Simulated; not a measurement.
# Se8Yb4Ge2, r2SCAN: a self-consistent calculation at fixed positions

Program: an electronic-structure code (development build), plane waves with its own PAW datasets. The cell is a known structure type with other elements put in, at an estimated volume. It was generated, and needn't be a real material.

## Input

Lengths are in Å, energies in eV and positions fractional. Keys for the starting density, mixing and convergence are left out.

```yaml
crystal:
  lattice:
    - [-10.0071, 0.0, 0.0]
    - [0.0, -5.129563, 3.605728]
    - [0.0, 5.129563, 3.605728]
  atoms:
    - { symbol: Se, position: [0.4381, 0.1397, 0.5761] }
    - { symbol: Se, position: [0.5619, 0.5761, 0.1397] }
    - { symbol: Se, position: [0.0619, 0.1397, 0.5761] }
    - { symbol: Se, position: [0.9381, 0.5761, 0.1397] }
    - { symbol: Yb, position: [0.75, 0.3625, 0.7417] }
    - { symbol: Yb, position: [0.25, 0.7417, 0.3625] }
    - { symbol: Se, position: [0.75, 0.8363, 0.6957] }
    - { symbol: Se, position: [0.25, 0.6957, 0.8363] }
    - { symbol: Ge, position: [0.75, 0.7632, 0.3122] }
    - { symbol: Ge, position: [0.25, 0.3122, 0.7632] }
    - { symbol: Se, position: [0.75, 0.1121, 0.2645] }
    - { symbol: Se, position: [0.25, 0.2645, 0.1121] }
    - { symbol: Yb, position: [0.0, 0.0, 0.0] }
    - { symbol: Yb, position: [0.5, 0.0, 0.0] }
kpoints:
  mp_grid: { grid: [2, 3, 3], shift: [0.0, 0.0, 0.0] }
magnetization:
  spin_polarized: false
scf:
  occupations: { method: methfessel_paxton, width: 0.0179 }
  lower_state_search: standard
hamiltonian:
  pseudopotentials: { kind: paw }
  xc: r2scan
basis:
  ecutwfc: 500
```

## Result

- Free energy: -107672.8096 eV per cell, -7690.9150 eV per atom (its zero depends on the PAW datasets)
- Energy extrapolated to zero smearing: -107672.8096 eV per cell
- Valence electrons: 252
- k-points at the start of the run: 8
- Spin: not polarised

Electrons near each atom are the smooth valence density's integral over a sphere (radii in Å: Se 1.40, Yb 1.40, Ge 1.40). The spheres may overlap, only waves up to 11 Å⁻¹ are summed, and the values aren't ionic charges.

| Atom | Electrons |
|---|---|
| Se 1 | 15.14 |
| Se 2 | 15.14 |
| Se 3 | 15.14 |
| Se 4 | 15.14 |
| Yb 5 | 22.01 |
| Yb 6 | 22.01 |
| Se 7 | 15.18 |
| Se 8 | 15.18 |
| Ge 9 | 13.36 |
| Ge 10 | 13.36 |
| Se 11 | 15.22 |
| Se 12 | 15.22 |
| Yb 13 | 22.00 |
| Yb 14 | 22.00 |

Long-wave Fourier components of the smooth valence density, as its integral over the cell times exp(-iG·r), in electrons:

| h k l | d, Å | Re | Im |
|---|---|---|---|
| 0 0 1 | 5.900 | 28.9 | -0.72 |
| 0 1 0 | 5.900 | 28.9 | -0.72 |
| 0 1 -1 | 5.130 | -29.0 | 0.00 |
| 1 0 1 | 5.082 | 3.48 | -0.84 |
| 1 0 -1 | 5.082 | -3.48 | -0.84 |
| 1 1 0 | 5.082 | -3.48 | 0.84 |
| 1 -1 0 | 5.082 | 3.48 | 0.84 |
| 2 0 0 | 5.004 | -39.4 | 0.00 |
| 1 1 -1 | 4.565 | -13.7 | 0.00 |
| 1 -1 1 | 4.565 | 13.7 | 0.00 |
| 2 0 1 | 3.816 | 38.2 | -12.6 |
| 2 0 -1 | 3.816 | 38.2 | 12.6 |
| 2 1 0 | 3.816 | 38.2 | -12.6 |
| 2 -1 0 | 3.816 | 38.2 | 12.6 |

This state isn't known to be the ground state.
